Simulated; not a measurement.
# FeO3Ru, r2SCAN +U: a self-consistent calculation at fixed positions

Program: an electronic-structure code (development build), plane waves with its own PAW datasets. The cell is a known structure type with other elements put in, then strained and with its atoms displaced. It was generated, and needn't be a real material.

## Input

Lengths are in Å, energies in eV and positions fractional. Keys for the starting density, mixing and convergence are left out.

```yaml
crystal:
  lattice:
    - [3.478269, -0.015751, 0.080202]
    - [-0.015751, 3.502701, 0.00351]
    - [0.080202, 0.00351, 3.37557]
  atoms:
    - { symbol: Fe, position: [0.489228, 0.463206, 0.496366], spin: 4.0 }
    - { symbol: O, position: [0.529987, 0.527941, 0.989424], spin: 0.0 }
    - { symbol: O, position: [0.013056, 0.476831, 0.481191], spin: 0.0 }
    - { symbol: O, position: [0.484488, 0.010511, 0.495915], spin: 0.0 }
    - { symbol: Ru, position: [0.02027, 0.005975, 0.991872], spin: 2.0 }
kpoints:
  mp_grid: { grid: [5, 5, 5], shift: [0.5, 0.5, 0.0] }
magnetization:
  spin_polarized: true
scf:
  occupations: { method: cold, width: 0.1535 }
hamiltonian:
  pseudopotentials: { kind: paw }
  xc: r2scan
  hubbard:
    projectors: all-electron-ortho-atomic
    sites: [{ species: Fe, l: d, u: 2.26, j: 0.66 }]
basis:
  ecutwfc: 500
```

## Result

- Free energy: -12073.4545 eV per cell, -2414.6909 eV per atom (its zero depends on the PAW datasets)
- Energy extrapolated to zero smearing: -12073.4562 eV per cell
- Valence electrons: 50
- k-points at the start of the run: 63
- Spin: collinear
- Total spin moment of the cell: about 6.0 μB

Electrons near each atom are the smooth valence density's integral over a sphere (radii in Å: Fe 1.40, O 0.95, Ru 1.40). The spheres may overlap, only waves up to 11 Å⁻¹ are summed, and the values aren't ionic charges. The spin moments are the program's own, from other spheres that don't overlap.

| Atom | Electrons | Spin moment, μB |
|---|---|---|
| Fe 1 | 19.88 | 1.13 |
| O 2 | 5.97 | 0.31 |
| O 3 | 5.96 | 0.32 |
| O 4 | 6.00 | 0.33 |
| Ru 5 | 14.62 | 3.03 |

Eigenvalues of the Hubbard occupation matrices (spin up; spin down):

- Fe 1 3d: 0.37 0.39 0.99 0.99 0.99; 0.25 0.35 0.38 0.69 0.82

Long-wave Fourier components of the smooth valence density, as its integral over the cell times exp(-iG·r), in electrons:

| h k l | d, Å | Re | Im |
|---|---|---|---|
| 0 1 0 | 3.503 | -5.85 | -3.39 |
| 1 0 0 | 3.475 | -6.21 | -2.16 |
| 0 0 1 | 3.373 | -6.25 | -0.10 |
| 1 0 1 | 2.479 | 13.9 | 1.11 |
| 1 -1 0 | 2.478 | 13.9 | -2.15 |
| 1 1 0 | 2.456 | 13.1 | -0.09 |
| 0 1 1 | 2.432 | 13.3 | 4.18 |
| 0 1 -1 | 2.427 | 13.6 | 2.75 |
| 1 0 -1 | 2.366 | 13.4 | 1.07 |
| 1 -1 1 | 2.028 | 6.90 | 1.40 |
| 1 1 1 | 2.019 | 7.04 | -3.59 |
| 1 -1 -1 | 1.968 | 6.35 | -0.11 |
| 1 1 -1 | 1.953 | 6.27 | -4.90 |
| 0 2 0 | 1.751 | 18.4 | 2.41 |

This state isn't known to be the ground state.
